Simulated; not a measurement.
# ReN6YSr2, a composed functional: a self-consistent calculation at fixed positions

Program: an electronic-structure code (development build), plane waves with its own PAW datasets. The cell is a known structure type with other elements put in, at an estimated volume. It was generated, and needn't be a real material.

## Input

Lengths are in Å, energies in eV and positions fractional. Keys for the starting density, mixing and convergence are left out.

```yaml
crystal:
  lattice:
    - [0.0, 4.085238, 4.085238]
    - [4.085238, 0.0, 4.085238]
    - [4.085238, 4.085238, 0.0]
  atoms:
    - { symbol: Re, position: [0.0, 0.0, 0.0] }
    - { symbol: "N", position: [0.75, 0.25, 0.25] }
    - { symbol: "N", position: [0.25, 0.75, 0.25] }
    - { symbol: "N", position: [0.25, 0.75, 0.75] }
    - { symbol: "N", position: [0.75, 0.25, 0.75] }
    - { symbol: "N", position: [0.25, 0.25, 0.75] }
    - { symbol: "N", position: [0.75, 0.75, 0.25] }
    - { symbol: "Y", position: [0.5, 0.5, 0.5] }
    - { symbol: Sr, position: [0.25, 0.25, 0.25] }
    - { symbol: Sr, position: [0.75, 0.75, 0.75] }
kpoints:
  mp_grid: { grid: [4, 4, 4], shift: [0.0, 0.0, 0.0] }
magnetization:
  spin_polarized: false
scf:
  occupations: { method: fermi_dirac }
  lower_state_search: "off"
hamiltonian:
  pseudopotentials: { kind: paw }
  xc:
    exchange: { pbe: { weight: 1.0, kappa: 0.871, mu: 0.1015 } }
    correlation: pbe
basis:
  ecutwfc: 420
```

## Result

- Free energy: -23658.8144 eV per cell, -2365.8814 eV per atom (its zero depends on the PAW datasets)
- Energy extrapolated to zero smearing: -23658.6807 eV per cell
- Valence electrons: 76
- k-points at the start of the run: 8
- Spin: not polarised

Electrons near each atom are the smooth valence density's integral over a sphere (radii in Å: Re 1.40, N 1.02, Y 1.40, Sr 1.40). The spheres may overlap, only waves up to 11 Å⁻¹ are summed, and the values aren't ionic charges.

| Atom | Electrons |
|---|---|
| Re 1 | 14.08 |
| N 2 | 4.75 |
| N 3 | 4.75 |
| N 4 | 4.75 |
| N 5 | 4.75 |
| N 6 | 4.75 |
| N 7 | 4.75 |
| Y 8 | 10.32 |
| Sr 9 | 8.05 |
| Sr 10 | 8.05 |

Long-wave Fourier components of the smooth valence density, as its integral over the cell times exp(-iG·r), in electrons:

| h k l | d, Å | Re | Im |
|---|---|---|---|
| 0 0 1 | 4.717 | 3.33 | 0.00 |
| 0 1 0 | 4.717 | 3.33 | 0.00 |
| 1 0 0 | 4.717 | 3.33 | 0.00 |
| 1 1 1 | 4.717 | 3.33 | 0.00 |
| 0 1 1 | 4.085 | 13.3 | 0.00 |
| 1 0 1 | 4.085 | 13.3 | 0.00 |
| 1 1 0 | 4.085 | 13.3 | 0.00 |
| 0 1 -1 | 2.889 | 15.1 | 0.00 |
| 1 0 -1 | 2.889 | 15.1 | 0.00 |
| 1 1 2 | 2.889 | 15.1 | 0.00 |
| 1 2 1 | 2.889 | 15.1 | 0.00 |
| 1 -1 0 | 2.889 | 15.1 | 0.00 |
| 2 1 1 | 2.889 | 15.1 | 0.00 |
| 1 1 -1 | 2.463 | 2.14 | 0.00 |

This state isn't known to be the ground state.
